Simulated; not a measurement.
# YNi2Ge2, r2SCAN with spin-orbit coupling: a self-consistent calculation at fixed positions

Program: an electronic-structure code (development build), plane waves with its own PAW datasets. The cell is a known structure type with other elements put in, at an estimated volume. It was generated, and needn't be a real material.

## Input

Lengths are in Å, energies in eV and positions fractional. Keys for the starting density, mixing and convergence are left out.

```yaml
crystal:
  lattice:
    - [0.0, 4.130132, 0.0]
    - [4.130132, 0.0, 0.0]
    - [2.065066, 2.065066, -5.023566]
  atoms:
    - { symbol: "Y", position: [0.0, 0.0, 0.0] }
    - { symbol: Ni, position: [0.75, 0.25, 0.5] }
    - { symbol: Ni, position: [0.25, 0.75, 0.5] }
    - { symbol: Ge, position: [0.375, 0.375, 0.25] }
    - { symbol: Ge, position: [0.625, 0.625, 0.75] }
kpoints:
  mp_grid: { grid: [5, 5, 4], shift: [0.0, 0.0, 0.5] }
magnetization:
  noncollinear: true
  spin_orbit: true
scf:
  occupations: { method: cold, width: 0.0127 }
hamiltonian:
  pseudopotentials: { kind: paw_fr }
  xc: r2scan
basis:
  ecutwfc: 500
```

## Result

- Free energy: -24146.2781 eV per cell, -4829.2556 eV per atom (its zero depends on the PAW datasets)
- Energy extrapolated to zero smearing: -24146.2779 eV per cell
- Valence electrons: 75
- k-points at the start of the run: 30
- Spin: spinor wavefunctions, with every site's spin moment under 0.01 μB

Electrons near each atom are the smooth valence density's integral over a sphere (radii in Å: Y 1.40, Ni 1.38, Ge 1.40). The spheres may overlap, only waves up to 11 Å⁻¹ are summed, and the values aren't ionic charges.

| Atom | Electrons |
|---|---|
| Y 1 | 8.89 |
| Ni 2 | 17.75 |
| Ni 3 | 17.75 |
| Ge 4 | 13.25 |
| Ge 5 | 13.25 |

Long-wave Fourier components of the smooth valence density, as its integral over the cell times exp(-iG·r), in electrons:

| h k l | d, Å | Re | Im |
|---|---|---|---|
| 0 0 1 | 5.024 | -24.3 | 0.00 |
| 0 1 0 | 3.820 | -8.87 | 0.00 |
| 0 1 1 | 3.820 | -8.86 | 0.00 |
| 1 0 0 | 3.820 | -8.87 | 0.00 |
| 1 0 1 | 3.820 | -8.86 | 0.00 |
| 1 1 1 | 2.920 | -2.91 | 0.00 |
| 1 -1 0 | 2.920 | -2.91 | 0.00 |
| 0 1 2 | 2.601 | 16.9 | 0.00 |
| 0 1 -1 | 2.601 | 16.9 | 0.00 |
| 1 0 2 | 2.601 | 16.9 | 0.00 |
| 1 0 -1 | 2.601 | 16.9 | 0.00 |
| 1 1 0 | 2.525 | 29.0 | 0.00 |
| 1 1 2 | 2.525 | 29.0 | 0.00 |
| 1 -1 1 | 2.525 | 29.0 | 0.00 |

This state isn't known to be the ground state.
